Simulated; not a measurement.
# GdCuMn3, a composed functional: a self-consistent calculation at fixed positions

Program: an electronic-structure code (development build), plane waves with its own PAW datasets. The cell is a known structure type with other elements put in, at an estimated volume. It was generated, and needn't be a real material.

## Input

Lengths are in Å, energies in eV and positions fractional. Keys for the starting density, mixing and convergence are left out.

```yaml
crystal:
  lattice:
    - [0.0, 3.95564518, 0.0]
    - [3.95564518, 0.0, 0.0]
    - [1.97782259, 1.97782259, -5.03836267]
  atoms:
    - { symbol: Gd, position: [0.1483, 0.1483, 0.7034], spin: 7.0 }
    - { symbol: Cu, position: [0.52047, 0.52047, 0.95906], spin: 1.0 }
    - { symbol: Mn, position: [0.89813, 0.39813, 0.20374], spin: 4.5 }
    - { symbol: Mn, position: [0.39813, 0.89813, 0.20374], spin: 4.5 }
    - { symbol: Mn, position: [0.74362, 0.74362, 0.51276], spin: 4.5 }
kpoints:
  mp_grid: { grid: [5, 5, 4], shift: [0, 0, 0] }
magnetization:
  spin_polarized: true
scf:
  occupations: { method: fermi_dirac }
hamiltonian:
  pseudopotentials: { kind: paw }
  xc:
    exchange: pbe
    correlation: pbe
    exx: { coeff: 0.124, omega: 0.3 }
basis:
  ecutwfc: 420
```

## Result

- Free energy: -27651.4346 eV per cell, -5530.2869 eV per atom (its zero depends on the PAW datasets)
- Energy extrapolated to zero smearing: -27651.3829 eV per cell
- Valence electrons: 82
- k-points at the start of the run: 33
- Spin: collinear
- Total spin moment of the cell: about 4.4 μB

Electrons near each atom are the smooth valence density's integral over a sphere (radii in Å: Gd 1.40, Cu 1.40, Mn 1.40). The spheres may overlap, only waves up to 11 Å⁻¹ are summed, and the values aren't ionic charges. The spin moments are the program's own, from other spheres that don't overlap.

| Atom | Electrons | Spin moment, μB |
|---|---|---|
| Gd 1 | 15.83 | 7.22 |
| Cu 2 | 19.18 | -0.02 |
| Mn 3 | 14.53 | -3.51 |
| Mn 4 | 14.51 | 3.53 |
| Mn 5 | 14.62 | -3.21 |

Long-wave Fourier components of the smooth valence density, as its integral over the cell times exp(-iG·r), in electrons:

| h k l | d, Å | Re | Im |
|---|---|---|---|
| 0 0 1 | 5.038 | 6.91 | -5.65 |
| 0 1 0 | 3.682 | -8.92 | 3.82 |
| 0 1 1 | 3.682 | -8.92 | -3.82 |
| 1 0 0 | 3.682 | -8.86 | 3.86 |
| 1 0 1 | 3.682 | -8.86 | -3.86 |
| 1 1 1 | 2.797 | 13.9 | 0.00 |
| 1 -1 0 | 2.797 | 13.9 | 0.00 |
| 0 1 2 | 2.560 | -19.7 | 7.16 |
| 0 1 -1 | 2.560 | -19.7 | -7.16 |
| 1 0 2 | 2.560 | -19.7 | 7.20 |
| 1 0 -1 | 2.560 | -19.7 | -7.20 |
| 0 0 2 | 2.519 | -2.04 | -9.80 |
| 1 1 0 | 2.446 | -3.85 | -29.2 |
| 1 1 2 | 2.446 | -3.85 | 29.2 |

This state isn't known to be the ground state.
